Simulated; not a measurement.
# Si6Ag4Li5, a composed functional: a self-consistent calculation at fixed positions

Program: an electronic-structure code (development build), plane waves with its own PAW datasets. The cell is a crystal's, with a point defect. It was generated, and needn't be a real material.

## Input

Lengths are in Å, energies in eV and positions fractional. Keys for the starting density, mixing and convergence are left out.

```yaml
crystal:
  lattice:
    - [6.153107, 0.041354, 0.002673]
    - [0.041354, 6.225213, -0.061251]
    - [0.002722, -0.062354, 6.246289]
  atoms:
    - { symbol: Si, position: [0.260415, 0.254366, 0.238886] }
    - { symbol: Si, position: [0.262465, 0.236977, 0.751137] }
    - { symbol: Si, position: [0.752434, 0.752295, 0.743303] }
    - { symbol: Si, position: [0.77976, 0.748311, 0.234865] }
    - { symbol: Ag, position: [0.987441, 0.976339, 0.978108] }
    - { symbol: Ag, position: [0.49873, 0.979515, 0.502876] }
    - { symbol: Ag, position: [0.521902, 0.49528, 0.988663] }
    - { symbol: Ag, position: [0.004194, 0.499963, 0.479995] }
    - { symbol: Li, position: [0.000769, 0.002446, 0.515431] }
    - { symbol: Li, position: [0.501754, 0.989519, 0.996364] }
    - { symbol: Li, position: [0.991961, 0.523762, 0.022175] }
    - { symbol: Si, position: [0.238318, 0.736895, 0.223822] }
    - { symbol: Si, position: [0.749359, 0.244556, 0.764683] }
    - { symbol: Li, position: [0.75827, 0.258142, 0.247791] }
    - { symbol: Li, position: [0.254569, 0.768833, 0.744827] }
kpoints:
  mp_grid: { grid: [3, 3, 3], shift: [0.0, 0.0, 0.5] }
magnetization:
  spin_polarized: false
scf:
  occupations: { method: fermi_dirac }
  lower_state_search: "off"
hamiltonian:
  pseudopotentials: { kind: paw }
  xc: { exchange: b88, correlation: lda }
basis:
  ecutwfc: 420
```

## Result

- Free energy: -35601.3335 eV per cell, -2373.4222 eV per atom (its zero depends on the PAW datasets)
- Energy extrapolated to zero smearing: -35601.3007 eV per cell
- Valence electrons: 115
- k-points at the start of the run: 14
- Spin: not polarised

Electrons near each atom are the smooth valence density's integral over a sphere (radii in Å: Si 1.40, Ag 1.40, Li 1.40). The spheres may overlap, only waves up to 11 Å⁻¹ are summed, and the values aren't ionic charges.

| Atom | Electrons |
|---|---|
| Si 1 | 3.12 |
| Si 2 | 3.15 |
| Si 3 | 3.29 |
| Si 4 | 3.31 |
| Ag 5 | 18.37 |
| Ag 6 | 18.21 |
| Ag 7 | 18.28 |
| Ag 8 | 18.23 |
| Li 9 | 2.85 |
| Li 10 | 2.90 |
| Li 11 | 3.09 |
| Si 12 | 3.24 |
| Si 13 | 3.23 |
| Li 14 | 2.72 |
| Li 15 | 2.81 |

Long-wave Fourier components of the smooth valence density, as its integral over the cell times exp(-iG·r), in electrons:

| h k l | d, Å | Re | Im |
|---|---|---|---|
| 0 0 1 | 6.245 | 3.57 | 1.72 |
| 0 1 0 | 6.224 | 2.44 | 4.74 |
| 1 0 0 | 6.153 | 3.07 | 3.22 |
| 0 1 -1 | 4.453 | -2.26 | -4.45 |
| 1 1 0 | 4.405 | -2.60 | 0.67 |
| 1 0 1 | 4.385 | -2.39 | 1.79 |
| 1 0 -1 | 4.381 | -1.74 | 6.00 |
| 0 1 1 | 4.365 | -2.84 | 5.14 |
| 1 -1 0 | 4.347 | -2.50 | -2.64 |
| 1 1 -1 | 3.623 | 49.6 | -1.42 |
| 1 -1 1 | 3.592 | 50.1 | -0.82 |
| 1 1 1 | 3.578 | 50.2 | 8.30 |
| 1 -1 -1 | 3.543 | 49.2 | -10.6 |
| 0 0 2 | 3.123 | 45.5 | 6.42 |

This state isn't known to be the ground state.
